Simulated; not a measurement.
# Bi2K2F12, r2SCAN: a self-consistent calculation at fixed positions

Program: an electronic-structure code (development build), plane waves with its own PAW datasets. The cell is a known structure type with other elements put in, at an estimated volume, with no exact symmetry. It was generated, and needn't be a real material.

## Input

Lengths are in Å, energies in eV and positions fractional. Keys for the starting density, mixing and convergence are left out.

```yaml
crystal:
  lattice:
    - [5.30486068, 0.09523544, -0.00477277]
    - [0.09523544, 5.41484106, 0.01806026]
    - [-0.00915721, 0.034655, 10.34208539]
  atoms:
    - { symbol: Bi, position: [0.018085, 0.008295, 0.263505] }
    - { symbol: Bi, position: [0.989541, 0.970871, 0.756434] }
    - { symbol: K, position: [0.504752, 0.568395, 0.984968] }
    - { symbol: K, position: [0.472896, 0.503944, 0.491152] }
    - { symbol: F, position: [0.248579, 0.686566, 0.248355] }
    - { symbol: F, position: [0.731062, 0.719112, 0.763547] }
    - { symbol: F, position: [0.743344, 0.317891, 0.257532] }
    - { symbol: F, position: [0.319582, 0.269599, 0.736868] }
    - { symbol: F, position: [0.320679, 0.154346, 0.083285] }
    - { symbol: F, position: [0.123034, 0.703513, 0.91031] }
    - { symbol: F, position: [0.755879, 0.847779, 0.098116] }
    - { symbol: F, position: [0.863067, 0.266101, 0.911823] }
    - { symbol: F, position: [0.727347, 0.120368, 0.607791] }
    - { symbol: F, position: [0.900031, 0.729342, 0.362762] }
    - { symbol: F, position: [0.265642, 0.88808, 0.602447] }
    - { symbol: F, position: [0.094595, 0.307099, 0.377819] }
kpoints:
  mp_grid: { grid: [4, 4, 2], shift: [0.5, 0.0, 0.0] }
magnetization:
  spin_polarized: false
scf:
  occupations: { method: fermi_dirac, width: 0.0792 }
  lower_state_search: "off"
hamiltonian:
  pseudopotentials: { kind: paw }
  xc: r2scan
basis:
  ecutwfc: 500
```

## Result

- Free energy: -37619.8674 eV per cell, -2351.2417 eV per atom (its zero depends on the PAW datasets)
- Energy extrapolated to zero smearing: -37619.8426 eV per cell
- Valence electrons: 132
- k-points at the start of the run: 16
- Spin: not polarised

Electrons near each atom are the smooth valence density's integral over a sphere (radii in Å: Bi 1.40, K 1.40, F 0.96). The spheres may overlap, only waves up to 11 Å⁻¹ are summed, and the values aren't ionic charges.

| Atom | Electrons |
|---|---|
| Bi 1 | 12.70 |
| Bi 2 | 12.52 |
| K 3 | 7.90 |
| K 4 | 7.81 |
| F 5 | 6.65 |
| F 6 | 6.71 |
| F 7 | 6.62 |
| F 8 | 6.56 |
| F 9 | 6.53 |
| F 10 | 6.63 |
| F 11 | 6.59 |
| F 12 | 6.56 |
| F 13 | 6.63 |
| F 14 | 6.73 |
| F 15 | 6.63 |
| F 16 | 6.67 |

Long-wave Fourier components of the smooth valence density, as its integral over the cell times exp(-iG·r), in electrons:

| h k l | d, Å | Re | Im |
|---|---|---|---|
| 0 0 1 | 10.342 | 2.26 | -1.37 |
| 0 1 0 | 5.412 | 13.2 | 4.34 |
| 1 0 0 | 5.302 | 20.2 | 0.18 |
| 0 0 2 | 5.171 | -20.6 | 5.47 |
| 0 1 1 | 4.809 | -2.31 | 9.58 |
| 0 1 -1 | 4.782 | -0.01 | -1.65 |
| 1 0 -1 | 4.722 | 0.47 | 9.12 |
| 1 0 1 | 4.715 | -2.72 | -3.14 |
| 1 1 0 | 3.857 | 24.3 | 5.04 |
| 0 1 2 | 3.751 | -20.6 | -20.3 |
| 0 1 -2 | 3.726 | -16.6 | 19.2 |
| 1 -1 0 | 3.722 | 23.7 | -2.12 |
| 1 0 -2 | 3.706 | -23.2 | -23.9 |
| 1 0 2 | 3.698 | -26.7 | 19.0 |

This state isn't known to be the ground state.
